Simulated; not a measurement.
# O8La7S4, r2SCAN: a self-consistent calculation at fixed positions

Program: an electronic-structure code (development build), plane waves with its own PAW datasets. The cell is a crystal's, with a point defect. It was generated, and needn't be a real material.

## Input

Lengths are in Å, energies in eV and positions fractional. Keys for the starting density, mixing and convergence are left out.

```yaml
crystal:
  lattice:
    - [5.991619, 3.510938, -0.019755]
    - [-4.006454, 7.042731, 0.107365]
    - [3.934496, 0.064686, 6.879498]
  atoms:
    - { symbol: O, position: [0.018103, 0.144739, 0.624936] }
    - { symbol: O, position: [0.013348, 0.661377, 0.635149] }
    - { symbol: O, position: [0.532478, 0.402, 0.641225] }
    - { symbol: O, position: [0.541815, 0.900181, 0.616827] }
    - { symbol: O, position: [0.470383, 0.08262, 0.383166] }
    - { symbol: O, position: [0.48156, 0.585649, 0.358802] }
    - { symbol: O, position: [0.988802, 0.335396, 0.375032] }
    - { symbol: O, position: [0.967867, 0.835379, 0.398973] }
    - { symbol: La, position: [0.172047, 0.076451, 0.302037] }
    - { symbol: La, position: [0.185947, 0.571805, 0.282274] }
    - { symbol: La, position: [0.682, 0.311726, 0.275346] }
    - { symbol: La, position: [0.681844, 0.809145, 0.269492] }
    - { symbol: La, position: [0.307109, 0.183431, 0.720088] }
    - { symbol: La, position: [0.806494, 0.438215, 0.71254] }
    - { symbol: La, position: [0.813692, 0.928747, 0.713072] }
    - { symbol: S, position: [0.014188, 0.994698, 0.988364] }
    - { symbol: S, position: [0.996282, 0.524332, 0.015005] }
    - { symbol: S, position: [0.500571, 0.247389, 0.997987] }
    - { symbol: S, position: [0.498381, 0.739144, 0.995535] }
kpoints:
  mp_grid: { grid: [3, 3, 3], shift: [0.5, 0.0, 0.0] }
magnetization:
  spin_polarized: false
scf:
  occupations: { method: fermi_dirac }
  lower_state_search: "off"
hamiltonian:
  pseudopotentials: { kind: paw }
  xc: r2scan
basis:
  ecutwfc: 500
```

## Result

- Free energy: -52058.0683 eV per cell, -2739.8983 eV per atom (its zero depends on the PAW datasets)
- Energy extrapolated to zero smearing: -52057.7825 eV per cell
- Valence electrons: 149
- k-points at the start of the run: 14
- Spin: not polarised

Electrons near each atom are the smooth valence density's integral over a sphere (radii in Å: O 0.95, La 1.40, S 1.32). The spheres may overlap, only waves up to 11 Å⁻¹ are summed, and the values aren't ionic charges.

| Atom | Electrons |
|---|---|
| O 1 | 5.76 |
| O 2 | 5.60 |
| O 3 | 5.64 |
| O 4 | 5.57 |
| O 5 | 5.72 |
| O 6 | 5.61 |
| O 7 | 5.74 |
| O 8 | 5.73 |
| La 9 | 8.33 |
| La 10 | 8.25 |
| La 11 | 8.16 |
| La 12 | 8.23 |
| La 13 | 8.21 |
| La 14 | 8.32 |
| La 15 | 8.40 |
| S 16 | 5.26 |
| S 17 | 5.28 |
| S 18 | 5.38 |
| S 19 | 5.26 |

Long-wave Fourier components of the smooth valence density, as its integral over the cell times exp(-iG·r), in electrons:

| h k l | d, Å | Re | Im |
|---|---|---|---|
| 0 1 0 | 7.830 | 3.48 | -6.41 |
| 0 0 1 | 6.914 | -24.4 | -7.29 |
| 1 0 0 | 6.220 | 3.65 | 8.70 |
| 1 0 1 | 6.191 | -10.9 | 1.95 |
| 0 1 -1 | 6.006 | -9.70 | -2.56 |
| 1 1 0 | 5.198 | -7.22 | 0.09 |
| 1 -1 1 | 5.127 | 5.71 | 6.60 |
| 0 1 1 | 4.626 | 2.33 | 5.90 |
| 1 1 1 | 4.624 | 1.35 | -4.46 |
| 1 -1 0 | 4.598 | 7.63 | -5.94 |
| 0 2 0 | 3.915 | 2.16 | 1.50 |
| 0 2 -1 | 3.859 | 4.40 | -6.55 |
| 1 0 -1 | 3.851 | 3.71 | -4.18 |
| 1 0 2 | 3.830 | 6.82 | -6.25 |

This state isn't known to be the ground state.
